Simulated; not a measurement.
# GeCs2F6, revPBE: a self-consistent calculation at fixed positions

Program: an electronic-structure code (development build), plane waves with its own PAW datasets. The cell is disordered. It was generated, and needn't be a real material.

## Input

Lengths are in Å, energies in eV and positions fractional. Keys for the starting density, mixing and convergence are left out.

```yaml
crystal:
  lattice:
    - [5.709706, 1.062149, -0.299147]
    - [0.754952, 5.409872, 0.716631]
    - [-0.248512, 0.649488, 6.239322]
  atoms:
    - { symbol: Ge, position: [0.347934, 0.134544, 0.264657] }
    - { symbol: Cs, position: [0.974203, 0.995897, 0.932304] }
    - { symbol: Cs, position: [0.679073, 0.505925, 0.314386] }
    - { symbol: F, position: [0.416064, 0.77664, 0.74607] }
    - { symbol: F, position: [0.710492, 0.560598, 0.770902] }
    - { symbol: F, position: [0.956111, 0.69084, 0.611466] }
    - { symbol: F, position: [0.263575, 0.508607, 0.815831] }
    - { symbol: F, position: [0.032193, 0.965764, 0.47471] }
    - { symbol: F, position: [0.140065, 0.369081, 0.617857] }
kpoints:
  mp_grid: { grid: [4, 4, 3], shift: [0.5, 0.0, 0.0] }
magnetization:
  spin_polarized: false
scf:
  occupations: { method: gaussian, width: 0.2645 }
  lower_state_search: "off"
hamiltonian:
  pseudopotentials: { kind: paw }
  xc: revpbe
total_charge: -2
basis:
  ecutwfc: 420
```

## Result

- Free energy: -20490.6220 eV per cell, -2276.7358 eV per atom (its zero depends on the PAW datasets)
- Energy extrapolated to zero smearing: -20490.4746 eV per cell
- Valence electrons: 76
- k-points at the start of the run: 24
- Spin: not polarised

Electrons near each atom are the smooth valence density's integral over a sphere (radii in Å: Ge 1.40, Cs 1.40, F 0.96). The spheres may overlap, only waves up to 11 Å⁻¹ are summed, and the values aren't ionic charges.

| Atom | Electrons |
|---|---|
| Ge 1 | 12.59 |
| Cs 2 | 6.79 |
| Cs 3 | 6.79 |
| F 4 | 6.63 |
| F 5 | 6.66 |
| F 6 | 6.65 |
| F 7 | 6.63 |
| F 8 | 6.64 |
| F 9 | 6.64 |

Long-wave Fourier components of the smooth valence density, as its integral over the cell times exp(-iG·r), in electrons:

| h k l | d, Å | Re | Im |
|---|---|---|---|
| 0 0 1 | 6.046 | -11.0 | 11.4 |
| 1 0 0 | 5.470 | 5.46 | -11.6 |
| 0 1 0 | 5.062 | -3.91 | 3.17 |
| 1 1 0 | 4.544 | -5.76 | -5.71 |
| 0 1 1 | 4.501 | -16.3 | -17.9 |
| 1 0 -1 | 4.401 | -7.37 | -7.23 |
| 1 1 1 | 3.837 | 3.39 | 5.86 |
| 1 0 1 | 3.781 | -9.04 | 9.55 |
| 0 1 -1 | 3.462 | 16.4 | 15.3 |
| 1 1 -1 | 3.458 | 7.14 | -5.33 |
| 1 -1 0 | 3.220 | 12.7 | -9.09 |
| 1 -1 -1 | 3.200 | 15.4 | 9.51 |
| 0 0 2 | 3.023 | -17.5 | 2.48 |
| 0 1 2 | 2.956 | 10.9 | 4.15 |

This state isn't known to be the ground state.
